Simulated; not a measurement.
# P2Co2H8, PBE: a self-consistent calculation at fixed positions

Program: an electronic-structure code (development build), plane waves with its own PAW datasets. The cell is a known structure type with other elements put in, then strained and with its atoms displaced. It was generated, and needn't be a real material.

## Input

Lengths are in Å, energies in eV and positions fractional. Keys for the starting density, mixing and convergence are left out.

```yaml
crystal:
  lattice:
    - [4.997526, -0.16113, 0.087869]
    - [-0.16113, 4.952661, 0.012024]
    - [0.071754, 0.009819, 3.946127]
  atoms:
    - { symbol: P, position: [0.508128, 0.478658, 0.256751] }
    - { symbol: P, position: [0.497696, 0.489261, 0.742867] }
    - { symbol: Co, position: [0.991077, 0.007814, 0.257169] }
    - { symbol: Co, position: [0.987998, 0.002216, 0.744974] }
    - { symbol: H, position: [0.170956, 0.670723, 0.003544] }
    - { symbol: H, position: [0.342134, 0.163402, 0.996311] }
    - { symbol: H, position: [0.839642, 0.317185, 0.002856] }
    - { symbol: H, position: [0.646008, 0.83266, 0.98836] }
    - { symbol: H, position: [0.172222, 0.335696, 0.493177] }
    - { symbol: H, position: [0.331399, 0.83197, 0.501052] }
    - { symbol: H, position: [0.820519, 0.646428, 0.507461] }
    - { symbol: H, position: [0.649593, 0.142272, 0.514585] }
kpoints:
  mp_grid: { grid: [4, 4, 5], shift: [0.0, 0.0, 0.5] }
magnetization:
  spin_polarized: false
scf:
  occupations: { method: fermi_dirac }
  lower_state_search: "off"
hamiltonian:
  pseudopotentials: { kind: paw }
  xc: pbe
basis:
  ecutwfc: 420
```

## Result

- Free energy: -11877.1570 eV per cell, -989.7631 eV per atom (its zero depends on the PAW datasets)
- Energy extrapolated to zero smearing: -11877.0440 eV per cell
- Valence electrons: 52
- k-points at the start of the run: 42
- Spin: not polarised

Electrons near each atom are the smooth valence density's integral over a sphere (radii in Å: P 1.39, Co 1.39, H 0.66). The spheres may overlap, only waves up to 11 Å⁻¹ are summed, and the values aren't ionic charges.

| Atom | Electrons |
|---|---|
| P 1 | 5.21 |
| P 2 | 5.24 |
| Co 3 | 17.28 |
| Co 4 | 17.29 |
| H 5 | 0.51 |
| H 6 | 0.55 |
| H 7 | 0.54 |
| H 8 | 0.54 |
| H 9 | 0.56 |
| H 10 | 0.52 |
| H 11 | 0.55 |
| H 12 | 0.53 |

Long-wave Fourier components of the smooth valence density, as its integral over the cell times exp(-iG·r), in electrons:

| h k l | d, Å | Re | Im |
|---|---|---|---|
| 1 0 0 | 4.987 | 23.0 | 1.99 |
| 0 1 0 | 4.945 | 23.4 | -1.61 |
| 0 0 1 | 3.944 | -1.32 | 0.12 |
| 1 -1 0 | 3.631 | 30.4 | 2.22 |
| 1 1 0 | 3.403 | 29.5 | 1.17 |
| 1 0 1 | 3.149 | -1.03 | -0.18 |
| 0 1 1 | 3.094 | -1.32 | 0.10 |
| 0 1 -1 | 3.074 | -0.13 | -0.07 |
| 1 0 -1 | 3.041 | -0.50 | 0.02 |
| 1 -1 1 | 2.700 | -1.12 | 0.05 |
| 1 -1 -1 | 2.643 | -1.16 | -0.02 |
| 1 1 1 | 2.614 | -1.53 | -0.12 |
| 1 1 -1 | 2.540 | -0.18 | 0.01 |
| 2 0 0 | 2.494 | 22.5 | 2.81 |

This state isn't known to be the ground state.
